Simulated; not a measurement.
# Cs2Pt3S4, PBEsol: a self-consistent calculation at fixed positions

Program: an electronic-structure code (development build), plane waves with its own PAW datasets. The cell is a known structure type with other elements put in, then strained and with its atoms displaced. It was generated, and needn't be a real material.

## Input

Lengths are in Å, energies in eV and positions fractional. Keys for the starting density, mixing and convergence are left out.

```yaml
crystal:
  lattice:
    - [-3.308121, 5.413869, 0.143676]
    - [3.242255, 0.137455, 6.598394]
    - [3.386636, 5.460153, 0.042663]
  atoms:
    - { symbol: Cs, position: [0.351195, 0.685985, 0.650467] }
    - { symbol: Cs, position: [0.67147, 0.332162, 0.32882] }
    - { symbol: Pt, position: [0.964561, 0.987505, 0.018372] }
    - { symbol: S, position: [0.318336, 0.247822, 0.048361] }
    - { symbol: S, position: [0.970922, 0.243648, 0.685394] }
    - { symbol: S, position: [0.702975, 0.76999, 0.939537] }
    - { symbol: S, position: [0.058376, 0.772044, 0.291662] }
    - { symbol: Pt, position: [0.004782, 0.0044, 0.510496] }
    - { symbol: Pt, position: [0.495041, 0.01478, 0.996896] }
kpoints:
  mp_grid: { grid: [4, 3, 4], shift: [0.5, 0.0, 0.0] }
magnetization:
  spin_polarized: false
scf:
  occupations: { method: fermi_dirac }
  lower_state_search: "off"
hamiltonian:
  pseudopotentials: { kind: paw }
  xc: pbesol
basis:
  ecutwfc: 420
```

## Result

- Free energy: -51868.2735 eV per cell, -5763.1415 eV per atom (its zero depends on the PAW datasets)
- Energy extrapolated to zero smearing: -51868.2688 eV per cell
- Valence electrons: 96
- k-points at the start of the run: 24
- Spin: not polarised

Electrons near each atom are the smooth valence density's integral over a sphere (radii in Å: Cs 1.40, Pt 1.40, S 1.32). The spheres may overlap, only waves up to 11 Å⁻¹ are summed, and the values aren't ionic charges.

| Atom | Electrons |
|---|---|
| Cs 1 | 6.68 |
| Cs 2 | 6.68 |
| Pt 3 | 16.93 |
| S 4 | 5.35 |
| S 5 | 5.35 |
| S 6 | 5.38 |
| S 7 | 5.32 |
| Pt 8 | 17.02 |
| Pt 9 | 17.04 |

Long-wave Fourier components of the smooth valence density, as the integral over the cell of the density times exp(-iG·r), in electrons:

| h k l | d, Å | Re | Im |
|---|---|---|---|
| 0 1 0 | 6.644 | 43.7 | -0.44 |
| 1 0 1 | 5.434 | -14.3 | 2.53 |
| 1 0 0 | 5.293 | 13.8 | 2.28 |
| 0 0 1 | 5.283 | 14.3 | -0.77 |
| 0 1 1 | 5.250 | 14.7 | -0.09 |
| 1 -1 0 | 5.126 | 15.3 | 0.33 |
| 1 1 1 | 4.280 | -18.5 | 5.27 |
| 1 -1 1 | 4.137 | -18.8 | -0.92 |
| 1 1 0 | 3.566 | 15.8 | 3.21 |
| 0 1 -1 | 3.520 | 16.0 | 0.08 |
| 0 2 1 | 3.491 | 16.7 | -0.03 |
| 1 -2 0 | 3.415 | 16.4 | -1.08 |
| 1 -1 -1 | 3.346 | 7.02 | -0.56 |
| 0 2 0 | 3.322 | 18.9 | 0.80 |

This state isn't known to be the ground state.
